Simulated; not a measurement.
# Pd3Tl3Ce3, PBE: a self-consistent calculation at fixed positions

Program: an electronic-structure code (development build), plane waves with its own PAW datasets. The cell matches entry 1524360 of the Crystallography Open Database, at 1.049 times its volume per atom.

## Input

Lengths are in Å, energies in eV and positions fractional. Keys for the starting density, mixing and convergence are left out.

```yaml
crystal:
  lattice:
    - [7.965588, 0.0, 0.0]
    - [-3.982794, 6.898403, 0.0]
    - [0.0, 0.0, 4.026483]
  atoms:
    - { symbol: Pd, position: [0.0, 0.0, 0.5] }
    - { symbol: Tl, position: [0.245, 0.0, 0.0] }
    - { symbol: Tl, position: [0.755, 0.755, 0.0] }
    - { symbol: Tl, position: [0.0, 0.245, 0.0] }
    - { symbol: Pd, position: [0.3333, 0.6667, 0.0] }
    - { symbol: Pd, position: [0.6667, 0.3333, 0.0] }
    - { symbol: Ce, position: [0.585, 0.0, 0.5] }
    - { symbol: Ce, position: [0.415, 0.415, 0.5] }
    - { symbol: Ce, position: [0.0, 0.585, 0.5] }
kpoints:
  mp_grid: { grid: [3, 3, 5], shift: [0.0, 0.0, 0.0] }
magnetization:
  spin_polarized: false
scf:
  occupations: { method: fermi_dirac }
  lower_state_search: "off"
hamiltonian:
  pseudopotentials: { kind: paw }
  xc: pbe
basis:
  ecutwfc: 420
```

## Result

- Free energy: -74983.0082 eV per cell, -8331.4454 eV per atom (its zero depends on the PAW datasets)
- Energy extrapolated to zero smearing: -74982.6517 eV per cell
- Valence electrons: 129
- k-points at the start of the run: 12
- Spin: not polarised

Electrons near each atom are the smooth valence density's integral over a sphere (radii in Å: Pd 1.40, Tl 1.40, Ce 1.40). The spheres may overlap, only waves up to 11 Å⁻¹ are summed, and the values aren't ionic charges.

| Atom | Electrons |
|---|---|
| Pd 1 | 17.34 |
| Tl 2 | 11.40 |
| Tl 3 | 11.40 |
| Tl 4 | 11.40 |
| Pd 5 | 17.25 |
| Pd 6 | 17.25 |
| Ce 7 | 9.27 |
| Ce 8 | 9.27 |
| Ce 9 | 9.27 |

Long-wave Fourier components of the smooth valence density, as its integral over the cell times exp(-iG·r), in electrons:

| h k l | d, Å | Re | Im |
|---|---|---|---|
| 0 1 0 | 6.898 | 5.05 | 0.00 |
| 1 0 0 | 6.898 | 5.05 | 0.00 |
| 1 -1 0 | 6.898 | 5.03 | 0.00 |
| 0 0 1 | 4.027 | 20.7 | 0.00 |
| 1 1 0 | 3.983 | 25.3 | -4.60 |
| 1 -2 0 | 3.983 | 25.3 | -4.60 |
| 2 -1 0 | 3.983 | 25.3 | 4.60 |
| 0 1 1 | 3.478 | -13.4 | 0.00 |
| 0 1 -1 | 3.478 | -13.4 | 0.00 |
| 1 0 1 | 3.478 | -13.4 | 0.00 |
| 1 0 -1 | 3.478 | -13.4 | 0.00 |
| 1 -1 1 | 3.478 | -13.4 | 0.00 |
| 1 -1 -1 | 3.478 | -13.4 | 0.00 |
| 0 2 0 | 3.449 | 3.08 | 0.00 |

This state isn't known to be the ground state.
